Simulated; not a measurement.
# CaW2, r2SCAN: a self-consistent calculation at fixed positions

Program: an electronic-structure code (development build), plane waves with its own PAW datasets. The cell is a known structure type with other elements put in, at an estimated volume. It was generated, and needn't be a real material.

## Input

Lengths are in Å, energies in eV and positions fractional. Keys for the starting density, mixing and convergence are left out.

```yaml
crystal:
  lattice:
    - [0.0, 2.990801, 2.990801]
    - [2.990801, 0.0, 2.990801]
    - [2.990801, 2.990801, 0.0]
  atoms:
    - { symbol: Ca, position: [0.0, 0.0, 0.0] }
    - { symbol: W, position: [0.25, 0.25, 0.25] }
    - { symbol: W, position: [0.75, 0.75, 0.75] }
kpoints:
  mp_grid: { grid: [5, 5, 5], shift: [0.0, 0.0, 0.0] }
magnetization:
  spin_polarized: false
scf:
  occupations: { method: cold, width: 0.0176 }
  lower_state_search: "off"
hamiltonian:
  pseudopotentials: { kind: paw }
  xc: r2scan
basis:
  ecutwfc: 500
```

## Result

- Free energy: -22606.4113 eV per cell, -7535.4704 eV per atom (its zero depends on the PAW datasets)
- Energy extrapolated to zero smearing: -22606.4110 eV per cell
- Valence electrons: 38
- k-points at the start of the run: 10
- Spin: not polarised

Electrons near each atom are the smooth valence density's integral over a sphere (radii in Å: Ca 1.40, W 1.40). The spheres may overlap, only waves up to 11 Å⁻¹ are summed, and the values aren't ionic charges.

| Atom | Electrons |
|---|---|
| Ca 1 | 9.73 |
| W 2 | 12.50 |
| W 3 | 12.50 |

Long-wave Fourier components of the smooth valence density, as its integral over the cell times exp(-iG·r), in electrons:

| h k l | d, Å | Re | Im |
|---|---|---|---|
| 0 1 0 | 3.454 | 6.35 | 0.00 |
| 1 0 0 | 3.454 | 6.35 | 0.00 |
| 0 0 1 | 3.454 | 6.35 | 0.00 |
| 1 1 1 | 3.454 | 6.35 | 0.00 |
| 0 1 1 | 2.991 | -8.87 | 0.00 |
| 1 0 1 | 2.991 | -8.87 | 0.00 |
| 1 1 0 | 2.991 | -8.87 | 0.00 |
| 0 1 -1 | 2.115 | 12.6 | 0.00 |
| 1 0 -1 | 2.115 | 12.6 | 0.00 |
| 1 1 2 | 2.115 | 12.6 | 0.00 |
| 1 2 1 | 2.115 | 12.6 | 0.00 |
| 1 -1 0 | 2.115 | 12.6 | 0.00 |
| 2 1 1 | 2.115 | 12.6 | 0.00 |
| 0 2 1 | 1.804 | 2.97 | 0.00 |

This state isn't known to be the ground state.
